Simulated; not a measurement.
# Ca4N2Ni6, revPBE: a self-consistent calculation at fixed positions

Program: an electronic-structure code (development build), plane waves with its own PAW datasets. The cell is a stack of two films. It was generated, and needn't be a real material.

## Input

Lengths are in Å, energies in eV and positions fractional. Keys for the starting density, mixing and convergence are left out.

```yaml
crystal:
  lattice:
    - [3.935811, 0.029463, -0.016213]
    - [1.942388, -3.377741, -0.009369]
    - [-0.059951, 0.005393, 14.383781]
  atoms:
    - { symbol: Ca, position: [0.590194, 0.538777, 0.101515] }
    - { symbol: Ca, position: [0.243791, 0.213445, 0.446236] }
    - { symbol: Ca, position: [0.922146, 0.871497, 0.237885] }
    - { symbol: Ca, position: [0.562102, 0.545741, 0.585029] }
    - { symbol: "N", position: [0.238668, 0.2169, 0.171444] }
    - { symbol: "N", position: [0.901255, 0.885601, 0.512296] }
    - { symbol: Ni, position: [0.424318, 0.852157, 0.922804] }
    - { symbol: Ni, position: [0.923116, 0.857716, 0.924931] }
    - { symbol: Ni, position: [0.397662, 0.343906, 0.92601] }
    - { symbol: Ni, position: [0.905111, 0.350563, 0.775212] }
    - { symbol: Ni, position: [0.231011, 0.68808, 0.77441] }
    - { symbol: Ni, position: [0.56754, 0.01795, 0.779066] }
kpoints:
  mp_grid: { grid: [5, 5, 2], shift: [0.0, 0.0, 0.5] }
magnetization:
  spin_polarized: false
scf:
  occupations: { method: fermi_dirac, width: 0.0137 }
  lower_state_search: "off"
hamiltonian:
  pseudopotentials: { kind: paw }
  xc: revpbe
basis:
  ecutwfc: 420
```

## Result

- Free energy: -43104.6754 eV per cell, -3592.0563 eV per atom (its zero depends on the PAW datasets)
- Energy extrapolated to zero smearing: -43104.6707 eV per cell
- Valence electrons: 158
- k-points at the start of the run: 25
- Spin: not polarised

Electrons near each atom are the smooth valence density's integral over a sphere (radii in Å: Ca 1.40, N 1.02, Ni 1.38). The spheres may overlap, only waves up to 11 Å⁻¹ are summed, and the values aren't ionic charges.

| Atom | Electrons |
|---|---|
| Ca 1 | 8.59 |
| Ca 2 | 8.57 |
| Ca 3 | 8.59 |
| Ca 4 | 8.54 |
| N 5 | 4.70 |
| N 6 | 4.71 |
| Ni 7 | 19.55 |
| Ni 8 | 19.30 |
| Ni 9 | 19.49 |
| Ni 10 | 18.05 |
| Ni 11 | 18.31 |
| Ni 12 | 18.33 |

Long-wave Fourier components of the smooth valence density, as its integral over the cell times exp(-iG·r), in electrons:

| h k l | d, Å | Re | Im |
|---|---|---|---|
| 0 0 1 | 14.383 | 44.6 | 59.2 |
| 0 0 2 | 7.192 | -11.5 | 41.3 |
| 0 0 3 | 4.795 | -32.5 | 8.01 |
| 0 0 4 | 3.596 | 22.0 | 16.7 |
| 1 0 0 | 3.426 | -12.8 | -8.02 |
| 0 1 0 | 3.392 | 7.41 | 11.3 |
| 1 1 0 | 3.382 | 1.27 | 12.9 |
| 1 0 -1 | 3.338 | -14.7 | 5.17 |
| 1 0 1 | 3.328 | -10.4 | -14.8 |
| 0 1 -1 | 3.302 | 11.8 | 10.4 |
| 0 1 1 | 3.301 | -0.75 | 10.7 |
| 1 1 -1 | 3.298 | 4.28 | 7.07 |
| 1 1 1 | 3.287 | -1.11 | 13.4 |
| 1 0 -2 | 3.102 | -25.7 | -4.02 |

This state isn't known to be the ground state.
